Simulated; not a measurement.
# CdO4Bi2Cl, PBE: a self-consistent calculation at fixed positions

Program: an electronic-structure code (development build), plane waves with its own PAW datasets. The cell is a crystal's, with a point defect. It was generated, and needn't be a real material.

## Input

Lengths are in Å, energies in eV and positions fractional. Keys for the starting density, mixing and convergence are left out.

```yaml
crystal:
  lattice:
    - [3.761169, 0.03859, 0.037864]
    - [0.03859, 3.885828, -0.01574]
    - [0.089409, -0.037166, 9.011498]
  atoms:
    - { symbol: Cd, position: [0.963406, 0.022582, 0.993294] }
    - { symbol: O, position: [0.026971, 0.00107, 0.510288] }
    - { symbol: Bi, position: [0.492777, 0.45262, 0.716987] }
    - { symbol: Bi, position: [0.568292, 0.524891, 0.281074] }
    - { symbol: O, position: [0.494201, 0.023198, 0.837431] }
    - { symbol: O, position: [0.998179, 0.473561, 0.843333] }
    - { symbol: O, position: [0.421279, 0.967456, 0.171199] }
    - { symbol: Cl, position: [0.986429, 0.476508, 0.136891] }
kpoints:
  mp_grid: { grid: [5, 5, 2], shift: [0.5, 0.5, 0.5] }
magnetization:
  spin_polarized: false
scf:
  occupations: { method: fermi_dirac }
  lower_state_search: "off"
hamiltonian:
  pseudopotentials: { kind: paw }
  xc: pbe
basis:
  ecutwfc: 420
```

## Result

- Free energy: -36386.3658 eV per cell, -4548.2957 eV per atom (its zero depends on the PAW datasets)
- Energy extrapolated to zero smearing: -36386.2717 eV per cell
- Valence electrons: 81
- k-points at the start of the run: 25
- Spin: not polarised

Electrons near each atom are the smooth valence density's integral over a sphere (radii in Å: Cd 1.40, O 0.95, Bi 1.40, Cl 1.28). The spheres may overlap, only waves up to 11 Å⁻¹ are summed, and the values aren't ionic charges.

| Atom | Electrons |
|---|---|
| Cd 1 | 18.97 |
| O 2 | 5.28 |
| Bi 3 | 12.84 |
| Bi 4 | 13.23 |
| O 5 | 5.69 |
| O 6 | 5.67 |
| O 7 | 5.68 |
| Cl 8 | 6.96 |

Long-wave Fourier components of the smooth valence density, as its integral over the cell times exp(-iG·r), in electrons:

| h k l | d, Å | Re | Im |
|---|---|---|---|
| 0 0 1 | 9.010 | 20.8 | 1.05 |
| 0 0 2 | 4.505 | -6.32 | 0.67 |
| 0 1 0 | 3.885 | 2.03 | -4.77 |
| 1 0 0 | 3.760 | 1.58 | 4.04 |
| 0 1 -1 | 3.579 | 7.14 | -2.81 |
| 0 1 1 | 3.557 | 18.6 | -2.28 |
| 1 0 1 | 3.495 | 16.2 | 3.37 |
| 1 0 -1 | 3.446 | 11.4 | 1.86 |
| 0 0 3 | 3.003 | 1.50 | 2.44 |
| 0 1 -2 | 2.955 | 28.7 | -0.99 |
| 0 1 2 | 2.930 | 29.3 | -0.62 |
| 1 0 2 | 2.916 | 29.3 | 1.89 |
| 1 0 -2 | 2.858 | 34.7 | -0.21 |
| 1 1 0 | 2.730 | 14.6 | -4.93 |

This state isn't known to be the ground state.
